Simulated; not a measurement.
# Sb3Li, r2SCAN: a self-consistent calculation at fixed positions

Program: an electronic-structure code (development build), plane waves with its own PAW datasets. The cell is a known structure type with other elements put in, at an estimated volume, with no exact symmetry. It was generated, and needn't be a real material.

## Input

Lengths are in Å, energies in eV and positions fractional. Keys for the starting density, mixing and convergence are left out.

```yaml
crystal:
  lattice:
    - [-0.00722229, 3.63348922, 3.51391906]
    - [3.46934022, -0.00789588, 3.51459265]
    - [3.45319016, 3.61801374, 0.00825419]
  atoms:
    - { symbol: Sb, position: [0.00577, 0.002717, 0.004135] }
    - { symbol: Li, position: [0.500575, 0.522203, 0.49539] }
    - { symbol: Sb, position: [0.242547, 0.24547, 0.243723] }
    - { symbol: Sb, position: [0.761746, 0.752785, 0.734166] }
kpoints:
  mp_grid: { grid: [5, 5, 5], shift: [0.5, 0.0, 0.5] }
magnetization:
  spin_polarized: false
scf:
  occupations: { method: fermi_dirac }
  lower_state_search: "off"
hamiltonian:
  pseudopotentials: { kind: paw }
  xc: r2scan
basis:
  ecutwfc: 500
```

## Result

- Free energy: -19701.7387 eV per cell, -4925.4347 eV per atom (its zero depends on the PAW datasets)
- Energy extrapolated to zero smearing: -19701.7074 eV per cell
- Valence electrons: 48
- k-points at the start of the run: 63
- Spin: not polarised

Electrons near each atom are the smooth valence density's integral over a sphere (radii in Å: Sb 1.40, Li 1.40). The spheres may overlap, only waves up to 11 Å⁻¹ are summed, and the values aren't ionic charges.

| Atom | Electrons |
|---|---|
| Sb 1 | 13.08 |
| Li 2 | 2.60 |
| Sb 3 | 13.12 |
| Sb 4 | 13.11 |

Long-wave Fourier components of the smooth valence density, as its integral over the cell times exp(-iG·r), in electrons:

| h k l | d, Å | Re | Im |
|---|---|---|---|
| 0 1 0 | 4.089 | 9.33 | 0.12 |
| 1 0 0 | 4.088 | 10.1 | -0.40 |
| 1 1 1 | 4.077 | 7.60 | -0.67 |
| 0 0 1 | 4.064 | 8.11 | -0.38 |
| 1 0 1 | 3.630 | -8.23 | -1.72 |
| 1 1 0 | 3.510 | -8.04 | -0.66 |
| 0 1 1 | 3.465 | -7.98 | -2.15 |
| 2 1 1 | 2.526 | 24.1 | -0.35 |
| 0 1 -1 | 2.521 | 24.2 | -1.17 |
| 1 -1 0 | 2.514 | 24.1 | -0.20 |
| 1 1 2 | 2.498 | 23.9 | 1.02 |
| 1 2 1 | 2.469 | 23.6 | -0.14 |
| 1 0 -1 | 2.463 | 23.6 | -1.34 |
| 2 0 1 | 2.177 | 3.72 | -0.72 |

This state isn't known to be the ground state.
